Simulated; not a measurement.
# Si4Cs2, a composed functional: a self-consistent calculation at fixed positions

Program: an electronic-structure code (development build), plane waves with its own PAW datasets. The cell is a known structure type with other elements put in, then strained and with its atoms displaced. It was generated, and needn't be a real material.

## Input

Lengths are in Å, energies in eV and positions fractional. Keys for the starting density, mixing and convergence are left out.

```yaml
crystal:
  lattice:
    - [4.083145, 0.014863, -0.079868]
    - [2.012086, -8.262912, -0.006106]
    - [0.079194, 0.016907, -4.114362]
  atoms:
    - { symbol: Si, position: [0.446786, 0.123123, 0.74027] }
    - { symbol: Si, position: [0.572583, 0.877619, 0.244578] }
    - { symbol: Cs, position: [0.097944, 0.79141, 0.754697] }
    - { symbol: Cs, position: [0.895741, 0.208127, 0.258104] }
    - { symbol: Si, position: [0.751167, 0.50401, 0.749394] }
    - { symbol: Si, position: [0.265234, 0.501112, 0.249648] }
kpoints:
  mp_grid: { grid: [5, 2, 5], shift: [0.5, 0.0, 0.5] }
magnetization:
  spin_polarized: false
scf:
  occupations: { method: fermi_dirac }
  lower_state_search: "off"
hamiltonian:
  pseudopotentials: { kind: paw }
  xc: { exchange: pbe, correlation: lyp }
basis:
  ecutwfc: 420
```

## Result

- Free energy: -13869.0513 eV per cell, -2311.5086 eV per atom (its zero depends on the PAW datasets)
- Energy extrapolated to zero smearing: -13868.9499 eV per cell
- Valence electrons: 34
- k-points at the start of the run: 26
- Spin: not polarised

Electrons near each atom are the smooth valence density's integral over a sphere (radii in Å: Si 1.40, Cs 1.40). The spheres may overlap, only waves up to 11 Å⁻¹ are summed, and the values aren't ionic charges.

| Atom | Electrons |
|---|---|
| Si 1 | 3.11 |
| Si 2 | 3.11 |
| Cs 3 | 6.86 |
| Cs 4 | 6.85 |
| Si 5 | 2.97 |
| Si 6 | 2.97 |

Long-wave Fourier components of the smooth valence density, as its integral over the cell times exp(-iG·r), in electrons:

| h k l | d, Å | Re | Im |
|---|---|---|---|
| 0 1 0 | 8.270 | 2.03 | 0.10 |
| 0 2 0 | 4.135 | -4.19 | -0.16 |
| 0 0 1 | 4.112 | -0.16 | 0.00 |
| 1 0 0 | 3.968 | 3.60 | 0.38 |
| 1 1 0 | 3.956 | 3.66 | 0.38 |
| 0 1 -1 | 3.694 | 5.65 | 0.46 |
| 0 1 1 | 3.670 | -5.71 | 0.42 |
| 1 -1 0 | 3.291 | -3.52 | 0.02 |
| 1 2 0 | 3.269 | -3.99 | 0.03 |
| 0 2 -1 | 2.927 | 0.89 | 0.23 |
| 1 0 1 | 2.914 | 2.23 | 0.01 |
| 0 2 1 | 2.904 | -0.81 | 0.19 |
| 1 1 1 | 2.903 | -2.40 | -0.05 |
| 1 1 -1 | 2.801 | 2.25 | 0.23 |

This state isn't known to be the ground state.
